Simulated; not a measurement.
# EuSr15O16, LDA: a self-consistent calculation at fixed positions

Program: an electronic-structure code (development build), plane waves with its own PAW datasets. The cell is a crystal's, with a point defect. It was generated, and needn't be a real material.

## Input

Lengths are in Å, energies in eV and positions fractional. Keys for the starting density, mixing and convergence are left out.

```yaml
crystal:
  lattice:
    - [-5.15985655, 5.15985655, 5.15985655]
    - [5.15985655, -5.15985655, 5.15985655]
    - [5.15985655, 5.15985655, -5.15985655]
  atoms:
    - { symbol: Eu, position: [0.0, 0.0, 0.0], spin: 6.0 }
    - { symbol: Sr, position: [0.0, 0.25, 0.75] }
    - { symbol: Sr, position: [0.0, 0.5, 0.5] }
    - { symbol: Sr, position: [0.0, 0.75, 0.25] }
    - { symbol: Sr, position: [0.25, 0.0, 0.75] }
    - { symbol: Sr, position: [0.25, 0.25, 0.5] }
    - { symbol: Sr, position: [0.25, 0.5, 0.25] }
    - { symbol: Sr, position: [0.25, 0.75, 0.0] }
    - { symbol: Sr, position: [0.5, 0.0, 0.5] }
    - { symbol: Sr, position: [0.5, 0.25, 0.25] }
    - { symbol: Sr, position: [0.5, 0.5, 0.0] }
    - { symbol: Sr, position: [0.5, 0.75, 0.75] }
    - { symbol: Sr, position: [0.75, 0.0, 0.25] }
    - { symbol: Sr, position: [0.75, 0.25, 0.0] }
    - { symbol: Sr, position: [0.75, 0.5, 0.75] }
    - { symbol: Sr, position: [0.75, 0.75, 0.5] }
    - { symbol: O, position: [0.5, 0.5, 0.5] }
    - { symbol: O, position: [0.5, 0.75, 0.25] }
    - { symbol: O, position: [0.5, 0.0, 0.0] }
    - { symbol: O, position: [0.5, 0.25, 0.75] }
    - { symbol: O, position: [0.75, 0.5, 0.25] }
    - { symbol: O, position: [0.745919372, 0.745919372, 0.0] }
    - { symbol: O, position: [0.745919372, 0.0, 0.745919372] }
    - { symbol: O, position: [0.75, 0.25, 0.5] }
    - { symbol: O, position: [0.0, 0.5, 0.0] }
    - { symbol: O, position: [0.0, 0.745919372, 0.745919372] }
    - { symbol: O, position: [0.0, 0.0, 0.5] }
    - { symbol: O, position: [0.0, 0.254080628, 0.254080628] }
    - { symbol: O, position: [0.25, 0.5, 0.75] }
    - { symbol: O, position: [0.25, 0.75, 0.5] }
    - { symbol: O, position: [0.254080628, 0.0, 0.254080628] }
    - { symbol: O, position: [0.254080628, 0.254080628, 0.0] }
kpoints:
  mp_grid: { grid: [3, 3, 3], shift: [0.0, 0.0, 0.0] }
magnetization:
  spin_polarized: true
scf:
  occupations: { method: fermi_dirac, width: 0.0179 }
hamiltonian:
  pseudopotentials: { kind: paw }
  xc: lda
basis:
  ecutwfc: 420
total_charge: 1
```

## Result

- Free energy: -69174.6825 eV per cell, -2161.7088 eV per atom (its zero depends on the PAW datasets)
- Energy extrapolated to zero smearing: -69174.6753 eV per cell
- Valence electrons: 262
- k-points at the start of the run: 4
- Spin: collinear

Electrons near each atom are the smooth valence density's integral over a sphere (radii in Å: Eu 1.40, Sr 1.40, O 0.95). The spheres may overlap, only waves up to 11 Å⁻¹ are summed, and the values aren't ionic charges. The spin moments are the program's own, from other spheres that don't overlap.

| Atom | Electrons | Spin moment, μB |
|---|---|---|
| Eu 1 | 14.63 | 6.29 |
| Sr 2 | 8.14 | 0.00 |
| Sr 3 | 8.14 | 0.00 |
| Sr 4 | 8.14 | 0.00 |
| Sr 5 | 8.14 | 0.00 |
| Sr 6 | 8.14 | 0.00 |
| Sr 7 | 8.14 | 0.00 |
| Sr 8 | 8.14 | 0.00 |
| Sr 9 | 8.14 | 0.00 |
| Sr 10 | 8.14 | 0.00 |
| Sr 11 | 8.14 | 0.00 |
| Sr 12 | 8.14 | 0.00 |
| Sr 13 | 8.14 | 0.00 |
| Sr 14 | 8.14 | 0.00 |
| Sr 15 | 8.14 | 0.00 |
| Sr 16 | 8.14 | 0.00 |
| O 17 | 5.58 | 0.00 |
| O 18 | 5.58 | -0.02 |
| O 19 | 5.58 | 0.00 |
| O 20 | 5.58 | -0.02 |
| O 21 | 5.58 | -0.02 |
| O 22 | 5.57 | -0.05 |
| O 23 | 5.57 | -0.05 |
| O 24 | 5.58 | -0.02 |
| O 25 | 5.58 | 0.00 |
| O 26 | 5.57 | -0.05 |
| O 27 | 5.58 | 0.00 |
| O 28 | 5.57 | -0.05 |
| O 29 | 5.58 | -0.02 |
| O 30 | 5.58 | -0.02 |
| O 31 | 5.57 | -0.05 |
| O 32 | 5.57 | -0.05 |

Long-wave Fourier components of the smooth valence density, as its integral over the cell times exp(-iG·r), in electrons:

| h k l | d, Å | Re | Im |
|---|---|---|---|
| 0 0 1 | 7.297 | 5.83 | 0.00 |
| 0 1 0 | 7.297 | 5.83 | 0.00 |
| 0 1 -1 | 7.297 | 5.83 | 0.00 |
| 1 0 0 | 7.297 | 5.83 | 0.00 |
| 1 0 -1 | 7.297 | 5.83 | 0.00 |
| 1 -1 0 | 7.297 | 5.83 | 0.00 |
| 1 1 -1 | 5.160 | 6.01 | 0.00 |
| 1 -1 1 | 5.160 | 6.01 | 0.00 |
| 1 -1 -1 | 5.160 | 6.01 | 0.00 |
| 0 1 1 | 4.213 | 5.27 | 0.00 |
| 0 1 -2 | 4.213 | 5.27 | 0.00 |
| 0 2 -1 | 4.213 | 5.27 | 0.00 |
| 1 0 1 | 4.213 | 5.27 | 0.00 |
| 1 0 -2 | 4.213 | 5.27 | 0.00 |

This state isn't known to be the ground state.
